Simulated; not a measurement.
# Sb2FeDy6, PBE: a self-consistent calculation at fixed positions

Program: an electronic-structure code (development build), plane waves with its own PAW datasets. The cell is disordered. It was generated, and needn't be a real material.

## Input

Lengths are in Å, energies in eV and positions fractional. Keys for the starting density, mixing and convergence are left out.

```yaml
crystal:
  lattice:
    - [7.15834, 0.318465, 0.330053]
    - [-0.031959, 5.875858, 0.293118]
    - [0.331212, -0.729368, 5.706603]
  atoms:
    - { symbol: Sb, position: [0.01684, 0.127323, 0.12738] }
    - { symbol: Sb, position: [0.360423, 0.243749, 0.018478] }
    - { symbol: Fe, position: [0.566685, 0.681441, 0.887795] }
    - { symbol: Dy, position: [0.585953, 0.980861, 0.302022] }
    - { symbol: Dy, position: [0.896972, 0.584403, 0.333817] }
    - { symbol: Dy, position: [0.075005, 0.492161, 0.804433] }
    - { symbol: Dy, position: [0.739212, 0.146311, 0.790652] }
    - { symbol: Dy, position: [0.154866, 0.966379, 0.57329] }
    - { symbol: Dy, position: [0.448387, 0.498462, 0.45204] }
kpoints:
  mp_grid: { grid: [3, 3, 3], shift: [0.5, 0.0, 0.0] }
magnetization:
  spin_polarized: false
scf:
  occupations: { method: fermi_dirac }
  lower_state_search: "off"
hamiltonian:
  pseudopotentials: { kind: paw }
  xc: pbe
basis:
  ecutwfc: 420
```

## Result

- Free energy: -81058.7573 eV per cell, -9006.5286 eV per atom (its zero depends on the PAW datasets)
- Energy extrapolated to zero smearing: -81056.6271 eV per cell
- Valence electrons: 166
- k-points at the start of the run: 14
- Spin: not polarised

Electrons near each atom are the smooth valence density's integral over a sphere (radii in Å: Sb 1.40, Fe 1.40, Dy 1.40). The spheres may overlap, only waves up to 11 Å⁻¹ are summed, and the values aren't ionic charges.

| Atom | Electrons |
|---|---|
| Sb 1 | 13.39 |
| Sb 2 | 13.36 |
| Fe 3 | 15.19 |
| Dy 4 | 18.09 |
| Dy 5 | 18.00 |
| Dy 6 | 18.09 |
| Dy 7 | 18.03 |
| Dy 8 | 18.01 |
| Dy 9 | 18.02 |

Long-wave Fourier components of the smooth valence density, as its integral over the cell times exp(-iG·r), in electrons:

| h k l | d, Å | Re | Im |
|---|---|---|---|
| 1 0 0 | 7.130 | -2.13 | 3.71 |
| 0 1 0 | 5.859 | -1.63 | -9.05 |
| 0 0 1 | 5.716 | -3.34 | 3.08 |
| 1 0 1 | 4.697 | 6.36 | 12.7 |
| 1 1 0 | 4.640 | -8.31 | 0.03 |
| 1 -1 0 | 4.421 | 3.23 | 10.6 |
| 0 1 -1 | 4.270 | -2.75 | -11.7 |
| 1 0 -1 | 4.255 | -6.16 | -1.69 |
| 0 1 1 | 3.933 | 6.11 | -23.6 |
| 1 -1 1 | 3.729 | -10.2 | 10.3 |
| 1 1 1 | 3.604 | -17.6 | 18.3 |
| 1 1 -1 | 3.601 | -14.3 | -21.0 |
| 2 0 0 | 3.565 | 27.3 | -18.3 |
| 1 -1 -1 | 3.304 | 12.7 | 28.1 |

This state isn't known to be the ground state.
